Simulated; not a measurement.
# CrF6K2Na, a composed functional: a self-consistent calculation at fixed positions

Program: an electronic-structure code (development build), plane waves with its own PAW datasets. The cell is strained, with displaced atoms. It was generated, and needn't be a real material.

## Input

Lengths are in Å, energies in eV and positions fractional. Keys for the starting density, mixing and convergence are left out.

```yaml
crystal:
  lattice:
    - [-0.117822, 4.081944, 3.978783]
    - [4.120124, -0.155907, 4.016868]
    - [4.133962, 4.133867, -0.169745]
  atoms:
    - { symbol: Cr, position: [0.998326, 0.997751, 0.015427] }
    - { symbol: F, position: [0.76916, 0.231248, 0.236725] }
    - { symbol: F, position: [0.233229, 0.763833, 0.228964] }
    - { symbol: F, position: [0.248838, 0.760427, 0.776703] }
    - { symbol: F, position: [0.773017, 0.227519, 0.768351] }
    - { symbol: F, position: [0.234591, 0.219771, 0.776805] }
    - { symbol: F, position: [0.774021, 0.768715, 0.241421] }
    - { symbol: K, position: [0.257322, 0.250269, 0.256217] }
    - { symbol: K, position: [0.754642, 0.751548, 0.749242] }
    - { symbol: Na, position: [0.496327, 0.503157, 0.494338] }
kpoints:
  mp_grid: { grid: [4, 4, 4], shift: [0.0, 0.5, 0.0] }
magnetization:
  spin_polarized: false
scf:
  occupations: { method: fermi_dirac, width: 0.0686 }
  lower_state_search: "off"
hamiltonian:
  pseudopotentials: { kind: paw }
  xc:
    exchange: { pbe: { weight: 1.0, kappa: 0.67, mu: 0.175 } }
    correlation: { pbe: { weight: 1.0, beta: 0.0594 } }
basis:
  ecutwfc: 420
```

## Result

- Free energy: -12731.1066 eV per cell, -1273.1107 eV per atom (its zero depends on the PAW datasets)
- Energy extrapolated to zero smearing: -12730.9702 eV per cell
- Valence electrons: 83
- k-points at the start of the run: 32
- Spin: not polarised

Electrons near each atom are the smooth valence density's integral over a sphere (radii in Å: Cr 1.40, F 0.96, K 1.40, Na 1.40). The spheres may overlap, only waves up to 11 Å⁻¹ are summed, and the values aren't ionic charges.

| Atom | Electrons |
|---|---|
| Cr 1 | 14.45 |
| F 2 | 6.72 |
| F 3 | 6.73 |
| F 4 | 6.70 |
| F 5 | 6.70 |
| F 6 | 6.72 |
| F 7 | 6.73 |
| K 8 | 7.81 |
| K 9 | 7.81 |
| Na 10 | 8.53 |

Long-wave Fourier components of the smooth valence density, as its integral over the cell times exp(-iG·r), in electrons:

| h k l | d, Å | Re | Im |
|---|---|---|---|
| 0 0 1 | 4.884 | 8.11 | -1.46 |
| 0 1 0 | 4.859 | 8.48 | 0.45 |
| 1 0 0 | 4.800 | 7.67 | -0.18 |
| 1 1 1 | 4.621 | 9.80 | -1.31 |
| 0 1 1 | 4.183 | 18.3 | -0.12 |
| 1 0 1 | 4.181 | 18.3 | -1.97 |
| 1 1 0 | 4.077 | 18.5 | 0.44 |
| 1 -1 0 | 2.997 | 15.4 | 0.64 |
| 0 1 -1 | 2.996 | 15.6 | 0.33 |
| 1 0 -1 | 2.969 | 15.3 | 0.23 |
| 1 1 2 | 2.919 | 15.2 | -2.01 |
| 1 2 1 | 2.873 | 15.3 | 0.03 |
| 2 1 1 | 2.848 | 15.0 | -1.65 |
| 1 -1 1 | 2.562 | -0.08 | -1.38 |

This state isn't known to be the ground state.
